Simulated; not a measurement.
# Sr2Mo2O8, PBE: a self-consistent calculation at fixed positions

Program: an electronic-structure code (development build), plane waves with its own PAW datasets. The cell is disordered. It was generated, and needn't be a real material.

## Input

Lengths are in Å, energies in eV and positions fractional. Keys for the starting density, mixing and convergence are left out.

```yaml
crystal:
  lattice:
    - [6.55228, -0.941469, -0.766725]
    - [-0.422558, 4.696582, -0.140687]
    - [0.37851, 0.554531, 6.41941]
  atoms:
    - { symbol: Sr, position: [0.12627, 0.535995, 0.599885] }
    - { symbol: Sr, position: [0.688713, 0.824847, 0.351039] }
    - { symbol: Mo, position: [0.268549, 0.10439, 0.279095] }
    - { symbol: Mo, position: [0.407241, 0.109924, 0.845127] }
    - { symbol: O, position: [0.740983, 0.531721, 0.728465] }
    - { symbol: O, position: [0.964105, 0.975797, 0.712843] }
    - { symbol: O, position: [0.571293, 0.276555, 0.520339] }
    - { symbol: O, position: [0.845702, 0.272491, 0.913475] }
    - { symbol: O, position: [0.958194, 0.970497, 0.039635] }
    - { symbol: O, position: [0.873116, 0.390328, 0.247935] }
    - { symbol: O, position: [0.699434, 0.892318, 0.800701] }
    - { symbol: O, position: [0.357892, 0.581806, 0.088808] }
kpoints:
  mp_grid: { grid: [3, 4, 3], shift: [0.5, 0.5, 0.0] }
magnetization:
  spin_polarized: false
scf:
  occupations: { method: fermi_dirac }
  lower_state_search: "off"
hamiltonian:
  pseudopotentials: { kind: paw }
  xc: pbe
basis:
  ecutwfc: 420
```

## Result

- Free energy: -21514.8407 eV per cell, -1792.9034 eV per atom (its zero depends on the PAW datasets)
- Energy extrapolated to zero smearing: -21514.5783 eV per cell
- Valence electrons: 96
- k-points at the start of the run: 18
- Spin: not polarised

Electrons near each atom are the smooth valence density's integral over a sphere (radii in Å: Sr 1.40, Mo 1.40, O 0.95). The spheres may overlap, only waves up to 11 Å⁻¹ are summed, and the values aren't ionic charges.

| Atom | Electrons |
|---|---|
| Sr 1 | 8.03 |
| Sr 2 | 7.99 |
| Mo 3 | 12.05 |
| Mo 4 | 11.97 |
| O 5 | 5.30 |
| O 6 | 5.35 |
| O 7 | 5.40 |
| O 8 | 5.21 |
| O 9 | 5.28 |
| O 10 | 5.32 |
| O 11 | 5.29 |
| O 12 | 5.34 |

Long-wave Fourier components of the smooth valence density, as its integral over the cell times exp(-iG·r), in electrons:

| h k l | d, Å | Re | Im |
|---|---|---|---|
| 1 0 0 | 6.481 | -1.32 | 3.71 |
| 0 0 1 | 6.435 | 2.58 | 6.13 |
| 1 0 -1 | 4.708 | 9.76 | -1.14 |
| 0 1 0 | 4.593 | 11.7 | -10.6 |
| 1 0 1 | 4.437 | -8.22 | -1.71 |
| 1 -1 0 | 4.216 | 4.00 | -7.48 |
| 0 1 1 | 3.804 | 6.98 | -0.55 |
| 0 1 -1 | 3.676 | 7.72 | -3.37 |
| 1 -1 -1 | 3.649 | -1.28 | 8.54 |
| 1 -1 1 | 3.417 | 4.18 | 0.87 |
| 1 1 0 | 3.407 | -8.55 | -0.94 |
| 2 0 0 | 3.241 | -8.15 | 11.6 |
| 0 0 2 | 3.217 | -14.5 | 5.88 |
| 1 1 -1 | 3.016 | 16.4 | -4.26 |

This state isn't known to be the ground state.
